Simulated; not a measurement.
# Ni4Lu4Pb2, a composed functional: a self-consistent calculation at fixed positions

Program: an electronic-structure code (development build), plane waves with its own PAW datasets. The cell is a known structure type with other elements put in, at an estimated volume. It was generated, and needn't be a real material.

## Input

Lengths are in Å, energies in eV and positions fractional. Keys for the starting density, mixing and convergence are left out.

```yaml
crystal:
  lattice:
    - [7.46848, 0.0, 0.0]
    - [0.0, 7.46848, 0.0]
    - [0.0, 0.0, 3.456004]
  atoms:
    - { symbol: Ni, position: [0.3717, 0.8717, 0.0] }
    - { symbol: Ni, position: [0.1283, 0.3717, 0.0] }
    - { symbol: Ni, position: [0.6283, 0.1283, 0.0] }
    - { symbol: Ni, position: [0.8717, 0.6283, 0.0] }
    - { symbol: Lu, position: [0.1684, 0.6684, 0.5] }
    - { symbol: Lu, position: [0.3316, 0.1684, 0.5] }
    - { symbol: Lu, position: [0.8316, 0.3316, 0.5] }
    - { symbol: Lu, position: [0.6684, 0.8316, 0.5] }
    - { symbol: Pb, position: [0.0, 0.0, 0.0] }
    - { symbol: Pb, position: [0.5, 0.5, 0.0] }
kpoints:
  mp_grid: { grid: [3, 3, 5], shift: [0.5, 0.5, 0.5] }
magnetization:
  spin_polarized: false
scf:
  occupations: { method: fermi_dirac }
  lower_state_search: "off"
hamiltonian:
  pseudopotentials: { kind: paw }
  xc: { exchange: { rpw86: 0.6, pbe: 0.4 }, correlation: pbe }
basis:
  ecutwfc: 420
```

## Result

- Free energy: -106441.0348 eV per cell, -10644.1035 eV per atom (its zero depends on the PAW datasets)
- Energy extrapolated to zero smearing: -106440.9474 eV per cell
- Valence electrons: 200
- k-points at the start of the run: 9
- Spin: not polarised

Electrons near each atom are the smooth valence density's integral over a sphere (radii in Å: Ni 1.38, Lu 1.40, Pb 1.40). The spheres may overlap, only waves up to 11 Å⁻¹ are summed, and the values aren't ionic charges.

| Atom | Electrons |
|---|---|
| Ni 1 | 17.65 |
| Ni 2 | 17.65 |
| Ni 3 | 17.65 |
| Ni 4 | 17.65 |
| Lu 5 | 22.93 |
| Lu 6 | 22.93 |
| Lu 7 | 22.93 |
| Lu 8 | 22.93 |
| Pb 9 | 12.18 |
| Pb 10 | 12.18 |

Long-wave Fourier components of the smooth valence density, as the integral over the cell of the density times exp(-iG·r), in electrons:

| h k l | d, Å | Re | Im |
|---|---|---|---|
| 1 1 0 | 5.281 | -29.9 | 0.00 |
| 1 -1 0 | 5.281 | -29.9 | 0.00 |
| 0 2 0 | 3.734 | -24.0 | 0.00 |
| 2 0 0 | 3.734 | -24.0 | 0.00 |
| 0 0 1 | 3.456 | 1.24 | 0.00 |
| 1 2 0 | 3.340 | -13.0 | 0.00 |
| 1 -2 0 | 3.340 | 13.0 | 0.00 |
| 2 1 0 | 3.340 | 13.0 | 0.00 |
| 2 -1 0 | 3.340 | -13.0 | 0.00 |
| 1 1 1 | 2.892 | 4.89 | 0.00 |
| 1 1 -1 | 2.892 | 4.89 | 0.00 |
| 1 -1 1 | 2.892 | 4.89 | 0.00 |
| 1 -1 -1 | 2.892 | 4.89 | 0.00 |
| 2 2 0 | 2.640 | 30.2 | 0.00 |

This state isn't known to be the ground state. Spin polarisation was switched off, and a magnetic state may lie much lower.
